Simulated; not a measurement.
# KF6RhRb2, a composed functional: a self-consistent calculation at fixed positions

Program: an electronic-structure code (development build), plane waves with its own PAW datasets. The cell matches entry 1539954 of the Crystallography Open Database, at 0.977 times its volume per atom.

## Input

Lengths are in Å, energies in eV and positions fractional. Keys for the starting density, mixing and convergence are left out.

```yaml
crystal:
  lattice:
    - [0.0, 4.403364, 4.403364]
    - [4.403364, 0.0, 4.403364]
    - [4.403364, 4.403364, 0.0]
  atoms:
    - { symbol: K, position: [0.5, 0.5, 0.5] }
    - { symbol: F, position: [0.776, 0.224, 0.224] }
    - { symbol: F, position: [0.224, 0.776, 0.224] }
    - { symbol: F, position: [0.224, 0.776, 0.776] }
    - { symbol: F, position: [0.776, 0.224, 0.776] }
    - { symbol: F, position: [0.224, 0.224, 0.776] }
    - { symbol: F, position: [0.776, 0.776, 0.224] }
    - { symbol: Rh, position: [0.0, 0.0, 0.0] }
    - { symbol: Rb, position: [0.25, 0.25, 0.25] }
    - { symbol: Rb, position: [0.75, 0.75, 0.75] }
kpoints:
  mp_grid: { grid: [4, 4, 4], shift: [0.0, 0.0, 0.0] }
magnetization:
  spin_polarized: false
scf:
  occupations: { method: fermi_dirac }
  lower_state_search: "off"
hamiltonian:
  pseudopotentials: { kind: paw }
  xc: { exchange: { rpw86: 0.61, slater: 0.39 }, correlation: pbe }
basis:
  ecutwfc: 420
```

## Result

- Free energy: -19183.5278 eV per cell, -1918.3528 eV per atom (its zero depends on the PAW datasets)
- Energy extrapolated to zero smearing: -19183.5277 eV per cell
- Valence electrons: 86
- k-points at the start of the run: 8
- Spin: not polarised

Electrons near each atom are the smooth valence density's integral over a sphere (radii in Å: K 1.40, F 0.96, Rh 1.40, Rb 1.40). The spheres may overlap, only waves up to 11 Å⁻¹ are summed, and the values aren't ionic charges.

| Atom | Electrons |
|---|---|
| K 1 | 7.98 |
| F 2 | 6.69 |
| F 3 | 6.69 |
| F 4 | 6.69 |
| F 5 | 6.69 |
| F 6 | 6.69 |
| F 7 | 6.69 |
| Rh 8 | 16.75 |
| Rb 9 | 7.43 |
| Rb 10 | 7.43 |

Long-wave Fourier components of the smooth valence density, as its integral over the cell times exp(-iG·r), in electrons:

| h k l | d, Å | Re | Im |
|---|---|---|---|
| 0 0 1 | 5.085 | 13.3 | 0.00 |
| 0 1 0 | 5.085 | 13.3 | 0.00 |
| 1 0 0 | 5.085 | 13.3 | 0.00 |
| 1 1 1 | 5.085 | 13.3 | 0.00 |
| 0 1 1 | 4.403 | 21.2 | 0.00 |
| 1 0 1 | 4.403 | 21.2 | 0.00 |
| 1 1 0 | 4.403 | 21.2 | 0.00 |
| 0 1 -1 | 3.114 | 14.7 | 0.00 |
| 1 0 -1 | 3.114 | 14.7 | 0.00 |
| 1 1 2 | 3.114 | 14.7 | 0.00 |
| 1 2 1 | 3.114 | 14.7 | 0.00 |
| 1 -1 0 | 3.114 | 14.7 | 0.00 |
| 2 1 1 | 3.114 | 14.7 | 0.00 |
| 0 1 2 | 2.655 | 3.47 | 0.00 |

This state isn't known to be the ground state.
